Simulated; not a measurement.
# SiCH6, PBE: a self-consistent calculation at fixed positions

Program: an electronic-structure code (development build), plane waves with its own PAW datasets. The system is an isolated atom, molecule or cluster in a periodic box.

## Input

Lengths are in Å, energies in eV and positions fractional. Keys for the starting density, mixing and convergence are left out.

```yaml
crystal:
  lattice:
    - [10.538017, 0.0, 0.0]
    - [0.0, 11.4791, 0.0]
    - [0.0, 0.0, 10.73184]
  atoms:
    - { symbol: Si, position: [0.484160875, 0.56670279, 0.513834256] }
    - { symbol: C, position: [0.531672478, 0.40927095, 0.541031428] }
    - { symbol: H, position: [0.423412992, 0.57707004, 0.391131341] }
    - { symbol: H, position: [0.398325293, 0.607510318, 0.608868659] }
    - { symbol: H, position: [0.595943105, 0.634330326, 0.514413228] }
    - { symbol: H, position: [0.443340414, 0.365669674, 0.569231381] }
    - { symbol: H, position: [0.601674707, 0.397469732, 0.606520371] }
    - { symbol: H, position: [0.562024951, 0.374339685, 0.452879434] }
kpoints:
  mp_grid: { grid: [1, 1, 1], shift: [0.0, 0.0, 0.0] }
magnetization:
  spin_polarized: false
scf:
  occupations: { method: fermi_dirac }
  lower_state_search: "off"
hamiltonian:
  pseudopotentials: { kind: paw }
  xc: pbe
basis:
  ecutwfc: 420
```

## Result

- Free energy: -982.6580 eV per cell, -122.8323 eV per atom (its zero depends on the PAW datasets)
- Energy extrapolated to zero smearing: -982.6580 eV per cell
- Valence electrons: 14
- k-points at the start of the run: 1
- Spin: not polarised

Electrons near each atom are the smooth valence density's integral over a sphere (radii in Å: Si 1.40, C 1.06, H 0.66). The spheres may overlap, only waves up to 11 Å⁻¹ are summed, and the values aren't ionic charges.

| Atom | Electrons |
|---|---|
| Si 1 | 4.25 |
| C 2 | 4.58 |
| H 3 | 0.74 |
| H 4 | 0.75 |
| H 5 | 0.77 |
| H 6 | 0.86 |
| H 7 | 0.95 |
| H 8 | 0.88 |

Long-wave Fourier components of the smooth valence density, as its integral over the cell times exp(-iG·r), in electrons:

| h k l | d, Å | Re | Im |
|---|---|---|---|
| 0 1 0 | 11.479 | -10.9 | -0.74 |
| 0 0 1 | 10.732 | -12.3 | 2.09 |
| 1 0 0 | 10.538 | -12.4 | 0.52 |
| 0 1 1 | 7.839 | 10.3 | -0.81 |
| 0 1 -1 | 7.839 | 8.97 | 2.34 |
| 1 1 0 | 7.763 | 10.7 | 0.57 |
| 1 -1 0 | 7.763 | 8.66 | -1.18 |
| 1 0 1 | 7.519 | 10.7 | -2.44 |
| 1 0 -1 | 7.519 | 11.2 | 1.16 |
| 1 1 1 | 6.290 | -9.77 | 1.09 |
| 1 1 -1 | 6.290 | -8.96 | -2.03 |
| 1 -1 1 | 6.290 | -6.90 | 2.44 |
| 1 -1 -1 | 6.290 | -8.66 | 0.13 |
| 0 2 0 | 5.740 | 4.04 | 1.07 |

This state isn't known to be the ground state.
